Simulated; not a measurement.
# Au2B, PBE: a self-consistent calculation at fixed positions

Program: an electronic-structure code (development build), plane waves with its own PAW datasets. The cell is a known structure type with other elements put in, at an estimated volume. It was generated, and needn't be a real material.

## Input

Lengths are in Å, energies in eV and positions fractional. Keys for the starting density, mixing and convergence are left out.

```yaml
crystal:
  lattice:
    - [0.0, 3.840374, 0.0]
    - [3.840374, 0.0, 0.0]
    - [1.920187, 1.920187, -2.900221]
  atoms:
    - { symbol: Au, position: [0.75, 0.25, 0.5] }
    - { symbol: Au, position: [0.25, 0.75, 0.5] }
    - { symbol: B, position: [0.0, 0.0, 0.0] }
kpoints:
  mp_grid: { grid: [6, 6, 6], shift: [0.0, 0.0, 0.0] }
magnetization:
  spin_polarized: false
scf:
  occupations: { method: fermi_dirac, width: 0.0116 }
  lower_state_search: "off"
hamiltonian:
  pseudopotentials: { kind: paw }
  xc: pbe
basis:
  ecutwfc: 420
```

## Result

- Free energy: -26452.5525 eV per cell, -8817.5175 eV per atom (its zero depends on the PAW datasets)
- Energy extrapolated to zero smearing: -26452.5522 eV per cell
- Valence electrons: 41
- k-points at the start of the run: 30
- Spin: not polarised

Electrons near each atom are the smooth valence density's integral over a sphere (radii in Å: Au 1.40, B 1.15). The spheres may overlap, only waves up to 11 Å⁻¹ are summed, and the values aren't ionic charges.

| Atom | Electrons |
|---|---|
| Au 1 | 18.07 |
| Au 2 | 18.07 |
| B 3 | 2.63 |

Long-wave Fourier components of the smooth valence density, as its integral over the cell times exp(-iG·r), in electrons:

| h k l | d, Å | Re | Im |
|---|---|---|---|
| 0 1 0 | 3.202 | 1.41 | 0.00 |
| 0 1 1 | 3.202 | 1.41 | 0.00 |
| 1 0 0 | 3.202 | 1.41 | 0.00 |
| 1 0 1 | 3.202 | 1.41 | 0.00 |
| 0 0 1 | 2.900 | -21.4 | 0.00 |
| 1 1 1 | 2.716 | -20.1 | 0.00 |
| 1 -1 0 | 2.716 | -20.1 | 0.00 |
| 1 1 0 | 1.982 | 14.2 | 0.00 |
| 1 1 2 | 1.982 | 14.2 | 0.00 |
| 1 -1 1 | 1.982 | 14.2 | 0.00 |
| 1 -1 -1 | 1.982 | 14.2 | 0.00 |
| 0 2 1 | 1.920 | 13.4 | 0.00 |
| 2 0 1 | 1.920 | 13.4 | 0.00 |
| 0 1 2 | 1.727 | 0.11 | 0.00 |

This state isn't known to be the ground state.
